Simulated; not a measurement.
# HGe2, r2SCAN: a self-consistent calculation at fixed positions

Program: an electronic-structure code (development build), plane waves with its own PAW datasets. The cell is a known structure type with other elements put in, at an estimated volume. It was generated, and needn't be a real material.

## Input

Lengths are in Å, energies in eV and positions fractional. Keys for the starting density, mixing and convergence are left out.

```yaml
crystal:
  lattice:
    - [0.0, 3.05381, 0.0]
    - [3.05381, 0.0, 0.0]
    - [1.526905, 1.526905, -4.102408]
  atoms:
    - { symbol: H, position: [0.0, 0.0, 0.0] }
    - { symbol: Ge, position: [0.333, 0.333, 0.334] }
    - { symbol: Ge, position: [0.667, 0.667, 0.666] }
kpoints:
  mp_grid: { grid: [6, 6, 5], shift: [0.0, 0.0, 0.0] }
magnetization:
  spin_polarized: false
scf:
  occupations: { method: gaussian, width: 0.0399 }
  lower_state_search: "off"
hamiltonian:
  pseudopotentials: { kind: paw }
  xc: r2scan
basis:
  ecutwfc: 500
```

## Result

- Free energy: -8618.9044 eV per cell, -2872.9681 eV per atom (its zero depends on the PAW datasets)
- Energy extrapolated to zero smearing: -8618.9038 eV per cell
- Valence electrons: 29
- k-points at the start of the run: 55
- Spin: not polarised

Electrons near each atom are the smooth valence density's integral over a sphere (radii in Å: H 0.66, Ge 1.40). The spheres may overlap, only waves up to 11 Å⁻¹ are summed, and the values aren't ionic charges.

| Atom | Electrons |
|---|---|
| H 1 | 0.53 |
| Ge 2 | 13.07 |
| Ge 3 | 13.07 |

Long-wave Fourier components of the smooth valence density, as its integral over the cell times exp(-iG·r), in electrons:

| h k l | d, Å | Re | Im |
|---|---|---|---|
| 0 0 1 | 4.102 | -10.5 | 0.00 |
| 0 1 0 | 2.862 | -8.70 | 0.00 |
| 0 1 1 | 2.862 | -8.70 | 0.00 |
| 1 0 0 | 2.862 | -8.70 | 0.00 |
| 1 0 1 | 2.862 | -8.70 | 0.00 |
| 1 1 1 | 2.159 | 15.9 | 0.00 |
| 1 -1 0 | 2.159 | 16.0 | 0.00 |
| 0 0 2 | 2.051 | -6.75 | 0.00 |
| 0 1 2 | 2.037 | 15.2 | 0.00 |
| 0 1 -1 | 2.037 | 15.2 | 0.00 |
| 1 0 2 | 2.037 | 15.2 | 0.00 |
| 1 0 -1 | 2.037 | 15.2 | 0.00 |
| 1 1 0 | 1.911 | -6.67 | 0.00 |
| 1 1 2 | 1.911 | -6.66 | 0.00 |

This state isn't known to be the ground state.
